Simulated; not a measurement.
# Ta5ZrIr6, a composed functional: a self-consistent calculation at fixed positions

Program: an electronic-structure code (development build), plane waves with its own PAW datasets. The cell is a crystal's, with a point defect. It was generated, and needn't be a real material.

## Input

Lengths are in Å, energies in eV and positions fractional. Keys for the starting density, mixing and convergence are left out.

```yaml
crystal:
  lattice:
    - [13.74087, -0.170621, 0.133994]
    - [-0.035346, 2.805003, 0.024151]
    - [0.04711, 0.040988, 4.889996]
  atoms:
    - { symbol: Ta, position: [0.254885, 0.990229, 0.047946] }
    - { symbol: Ta, position: [0.74632, 0.034843, 0.972729] }
    - { symbol: Ta, position: [0.908333, 0.966011, 0.323124] }
    - { symbol: Ta, position: [0.572175, 0.998152, 0.300774] }
    - { symbol: Ta, position: [0.420136, 0.980431, 0.647806] }
    - { symbol: Zr, position: [0.080049, 0.054311, 0.710752] }
    - { symbol: Ir, position: [0.916979, 0.540313, 0.814542] }
    - { symbol: Ir, position: [0.581863, 0.543659, 0.869932] }
    - { symbol: Ir, position: [0.406457, 0.45847, 0.155462] }
    - { symbol: Ir, position: [0.083886, 0.512112, 0.205391] }
    - { symbol: Ir, position: [0.233756, 0.438532, 0.497258] }
    - { symbol: Ir, position: [0.763783, 0.51501, 0.490718] }
kpoints:
  mp_grid: { grid: [2, 6, 4], shift: [0.5, 0.0, 0.5] }
magnetization:
  spin_polarized: false
scf:
  occupations: { method: fermi_dirac, width: 0.0105 }
  lower_state_search: "off"
hamiltonian:
  pseudopotentials: { kind: paw }
  xc: { exchange: r2scan, correlation: pbe }
basis:
  ecutwfc: 500
```

## Result

- Free energy: -125590.0983 eV per cell, -10465.8415 eV per atom (its zero depends on the PAW datasets)
- Energy extrapolated to zero smearing: -125590.0964 eV per cell
- Valence electrons: 179
- k-points at the start of the run: 24
- Spin: not polarised

Electrons near each atom are the smooth valence density's integral over a sphere (radii in Å: Ta 1.40, Zr 1.40, Ir 1.40). The spheres may overlap, only waves up to 11 Å⁻¹ are summed, and the values aren't ionic charges.

| Atom | Electrons |
|---|---|
| Ta 1 | 11.57 |
| Ta 2 | 11.43 |
| Ta 3 | 11.55 |
| Ta 4 | 11.54 |
| Ta 5 | 11.36 |
| Zr 6 | 10.53 |
| Ir 7 | 16.35 |
| Ir 8 | 16.36 |
| Ir 9 | 16.42 |
| Ir 10 | 16.32 |
| Ir 11 | 16.38 |
| Ir 12 | 16.33 |

Long-wave Fourier components of the smooth valence density, as its integral over the cell times exp(-iG·r), in electrons:

| h k l | d, Å | Re | Im |
|---|---|---|---|
| 1 0 0 | 13.736 | 1.29 | -0.36 |
| 2 0 0 | 6.868 | -0.40 | 2.82 |
| 0 0 1 | 4.889 | 2.40 | -5.86 |
| 1 0 1 | 4.635 | -18.4 | 3.49 |
| 3 0 0 | 4.579 | -7.37 | 0.63 |
| 1 0 -1 | 4.577 | 4.01 | -0.28 |
| 2 0 1 | 4.020 | 10.4 | -1.13 |
| 2 0 -1 | 3.946 | 13.4 | -5.39 |
| 4 0 0 | 3.434 | -1.52 | -2.49 |
| 3 0 1 | 3.375 | 0.85 | 4.14 |
| 3 0 -1 | 3.309 | 18.4 | 2.34 |
| 4 0 1 | 2.836 | -16.7 | -2.06 |
| 0 1 0 | 2.804 | -19.3 | -0.17 |
| 4 0 -1 | 2.784 | -5.87 | -5.83 |

This state isn't known to be the ground state.
